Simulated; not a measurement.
# WBi2, PBE: a self-consistent calculation at fixed positions

Program: an electronic-structure code (development build), plane waves with its own PAW datasets. The cell is a known structure type with other elements put in, at an estimated volume. It was generated, and needn't be a real material.

## Input

Lengths are in Å, energies in eV and positions fractional. Keys for the starting density, mixing and convergence are left out.

```yaml
crystal:
  lattice:
    - [4.791784, 0.0, 0.0]
    - [0.0, 4.791784, 0.0]
    - [0.0, 0.0, 3.156618]
  atoms:
    - { symbol: W, position: [0.0, 0.0, 0.0] }
    - { symbol: Bi, position: [0.0, 0.5, 0.5] }
    - { symbol: Bi, position: [0.5, 0.0, 0.5] }
kpoints:
  mp_grid: { grid: [4, 4, 6], shift: [0.5, 0.5, 0.5] }
magnetization:
  spin_polarized: false
scf:
  occupations: { method: fermi_dirac }
  lower_state_search: "off"
hamiltonian:
  pseudopotentials: { kind: paw }
  xc: pbe
basis:
  ecutwfc: 420
```

## Result

- Free energy: -35174.4882 eV per cell, -11724.8294 eV per atom (its zero depends on the PAW datasets)
- Energy extrapolated to zero smearing: -35174.4319 eV per cell
- Valence electrons: 44
- k-points at the start of the run: 9
- Spin: not polarised

Electrons near each atom are the smooth valence density's integral over a sphere (radii in Å: W 1.40, Bi 1.40). The spheres may overlap, only waves up to 11 Å⁻¹ are summed, and the values aren't ionic charges.

| Atom | Electrons |
|---|---|
| W 1 | 12.50 |
| Bi 2 | 13.03 |
| Bi 3 | 13.03 |

Long-wave Fourier components of the smooth valence density, as its integral over the cell times exp(-iG·r), in electrons:

| h k l | d, Å | Re | Im |
|---|---|---|---|
| 0 1 0 | 4.792 | 10.7 | 0.00 |
| 1 0 0 | 4.792 | 10.7 | 0.00 |
| 1 1 0 | 3.388 | -9.45 | 0.00 |
| 1 -1 0 | 3.388 | -9.45 | 0.00 |
| 0 0 1 | 3.157 | -8.75 | 0.00 |
| 0 1 1 | 2.636 | 6.17 | 0.00 |
| 0 1 -1 | 2.636 | 6.17 | 0.00 |
| 1 0 1 | 2.636 | 6.17 | 0.00 |
| 1 0 -1 | 2.636 | 6.17 | 0.00 |
| 0 2 0 | 2.396 | 17.2 | 0.00 |
| 2 0 0 | 2.396 | 17.2 | 0.00 |
| 1 1 1 | 2.310 | 16.3 | 0.00 |
| 1 1 -1 | 2.310 | 16.3 | 0.00 |
| 1 -1 1 | 2.310 | 16.3 | 0.00 |

This state isn't known to be the ground state.
